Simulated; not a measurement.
# La4Co6, PBE: a self-consistent calculation at fixed positions

Program: an electronic-structure code (development build), plane waves with its own PAW datasets. The cell is strained, with displaced atoms. It was generated, and needn't be a real material.

## Input

Lengths are in Å, energies in eV and positions fractional. Keys for the starting density, mixing and convergence are left out.

```yaml
crystal:
  lattice:
    - [5.01817, -0.064785, -0.006435]
    - [2.578169, -5.344523, 0.01619]
    - [0.010344, 0.029256, -7.847448]
  atoms:
    - { symbol: La, position: [0.13611, 0.705517, 0.596935] }
    - { symbol: La, position: [0.354239, 0.294532, 0.100456] }
    - { symbol: La, position: [0.835402, 0.294124, 0.394886] }
    - { symbol: La, position: [0.661099, 0.707775, 0.903162] }
    - { symbol: Co, position: [0.677024, 0.173173, 0.744016] }
    - { symbol: Co, position: [0.851203, 0.802484, 0.261784] }
    - { symbol: Co, position: [0.309437, 0.841479, 0.256443] }
    - { symbol: Co, position: [0.149413, 0.181021, 0.756944] }
    - { symbol: Co, position: [0.007364, 0.003505, 0.002696] }
    - { symbol: Co, position: [0.491754, 0.998881, 0.500563] }
kpoints:
  mp_grid: { grid: [4, 4, 3], shift: [0.5, 0.5, 0.0] }
magnetization:
  spin_polarized: false
scf:
  occupations: { method: fermi_dirac }
  lower_state_search: "off"
hamiltonian:
  pseudopotentials: { kind: paw }
  xc: pbe
basis:
  ecutwfc: 420
```

## Result

- Free energy: -55757.3253 eV per cell, -5575.7325 eV per atom (its zero depends on the PAW datasets)
- Energy extrapolated to zero smearing: -55757.0614 eV per cell
- Valence electrons: 146
- k-points at the start of the run: 24
- Spin: not polarised

Electrons near each atom are the smooth valence density's integral over a sphere (radii in Å: La 1.40, Co 1.39). The spheres may overlap, only waves up to 11 Å⁻¹ are summed, and the values aren't ionic charges.

| Atom | Electrons |
|---|---|
| La 1 | 8.32 |
| La 2 | 8.32 |
| La 3 | 8.32 |
| La 4 | 8.30 |
| Co 5 | 16.63 |
| Co 6 | 16.62 |
| Co 7 | 16.67 |
| Co 8 | 16.62 |
| Co 9 | 16.61 |
| Co 10 | 16.61 |

Long-wave Fourier components of the smooth valence density, as its integral over the cell times exp(-iG·r), in electrons:

| h k l | d, Å | Re | Im |
|---|---|---|---|
| 0 0 1 | 7.847 | -1.60 | -0.75 |
| 0 1 0 | 5.311 | 49.3 | -0.33 |
| 1 1 0 | 4.582 | 1.45 | -1.46 |
| 1 0 0 | 4.492 | 5.81 | -0.91 |
| 0 1 -1 | 4.413 | -38.3 | -2.36 |
| 0 1 1 | 4.383 | 37.0 | -1.93 |
| 1 1 -1 | 3.958 | 15.1 | -2.02 |
| 1 1 1 | 3.956 | 16.8 | -1.80 |
| 0 0 2 | 3.924 | -20.7 | 2.93 |
| 1 0 1 | 3.908 | 14.5 | -1.98 |
| 1 0 -1 | 3.889 | 20.6 | -0.49 |
| 0 1 -2 | 3.167 | 4.37 | -0.14 |
| 0 1 2 | 3.145 | -0.55 | 1.32 |
| 1 1 -2 | 2.981 | -14.4 | 1.14 |

This state isn't known to be the ground state.
